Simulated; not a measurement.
# Hg2Cs2Y2C6, r2SCAN: a self-consistent calculation at fixed positions

Program: an electronic-structure code (development build), plane waves with its own PAW datasets. The cell is a known structure type with other elements put in, at an estimated volume. It was generated, and needn't be a real material.

## Input

Lengths are in Å, energies in eV and positions fractional. Keys for the starting density, mixing and convergence are left out.

```yaml
crystal:
  lattice:
    - [3.70439, 0.0, 0.0]
    - [1.852195, -6.947595, 0.0]
    - [0.0, 0.0, -9.647415]
  atoms:
    - { symbol: Hg, position: [0.45284, 0.09432, 0.75] }
    - { symbol: Hg, position: [0.54716, 0.90568, 0.25] }
    - { symbol: Cs, position: [0.74367, 0.51266, 0.75] }
    - { symbol: Cs, position: [0.25633, 0.48734, 0.25] }
    - { symbol: "Y", position: [0.0, 0.0, 0.0] }
    - { symbol: "Y", position: [0.0, 0.0, 0.5] }
    - { symbol: C, position: [0.3784, 0.2432, 0.95839] }
    - { symbol: C, position: [0.6216, 0.7568, 0.45839] }
    - { symbol: C, position: [0.6216, 0.7568, 0.04161] }
    - { symbol: C, position: [0.3784, 0.2432, 0.54161] }
    - { symbol: C, position: [0.06009, 0.87982, 0.75] }
    - { symbol: C, position: [0.93991, 0.12018, 0.25] }
kpoints:
  mp_grid: { grid: [5, 3, 2], shift: [0.5, 0.5, 0.5] }
magnetization:
  spin_polarized: false
scf:
  occupations: { method: fermi_dirac }
  lower_state_search: "off"
hamiltonian:
  pseudopotentials: { kind: paw }
  xc: r2scan
basis:
  ecutwfc: 500
```

## Result

- Free energy: -48237.0287 eV per cell, -4019.7524 eV per atom (its zero depends on the PAW datasets)
- Energy extrapolated to zero smearing: -48236.8677 eV per cell
- Valence electrons: 104
- k-points at the start of the run: 8
- Spin: not polarised

Electrons near each atom are the smooth valence density's integral over a sphere (radii in Å: Hg 1.40, Cs 1.40, Y 1.40, C 1.06). The spheres may overlap, only waves up to 11 Å⁻¹ are summed, and the values aren't ionic charges.

| Atom | Electrons |
|---|---|
| Hg 1 | 18.83 |
| Hg 2 | 18.83 |
| Cs 3 | 6.72 |
| Cs 4 | 6.72 |
| Y 5 | 9.01 |
| Y 6 | 9.01 |
| C 7 | 3.31 |
| C 8 | 3.31 |
| C 9 | 3.31 |
| C 10 | 3.31 |
| C 11 | 3.34 |
| C 12 | 3.34 |

Long-wave Fourier components of the smooth valence density, as its integral over the cell times exp(-iG·r), in electrons:

| h k l | d, Å | Re | Im |
|---|---|---|---|
| 0 1 0 | 6.948 | 40.2 | 0.00 |
| 0 1 1 | 5.638 | 17.0 | 0.00 |
| 0 1 -1 | 5.638 | -17.0 | 0.00 |
| 0 0 2 | 4.824 | -23.3 | 0.00 |
| 0 1 2 | 3.962 | -5.77 | 0.00 |
| 0 1 -2 | 3.962 | -5.77 | 0.00 |
| 1 0 0 | 3.579 | -17.5 | 0.00 |
| 1 1 0 | 3.579 | -17.5 | 0.00 |
| 0 2 0 | 3.474 | 19.9 | 0.00 |
| 1 0 1 | 3.356 | 4.31 | 0.00 |
| 1 0 -1 | 3.356 | -4.31 | 0.00 |
| 1 1 1 | 3.356 | -4.31 | 0.00 |
| 1 1 -1 | 3.356 | 4.31 | 0.00 |
| 0 2 1 | 3.268 | 20.9 | 0.00 |

This state isn't known to be the ground state.
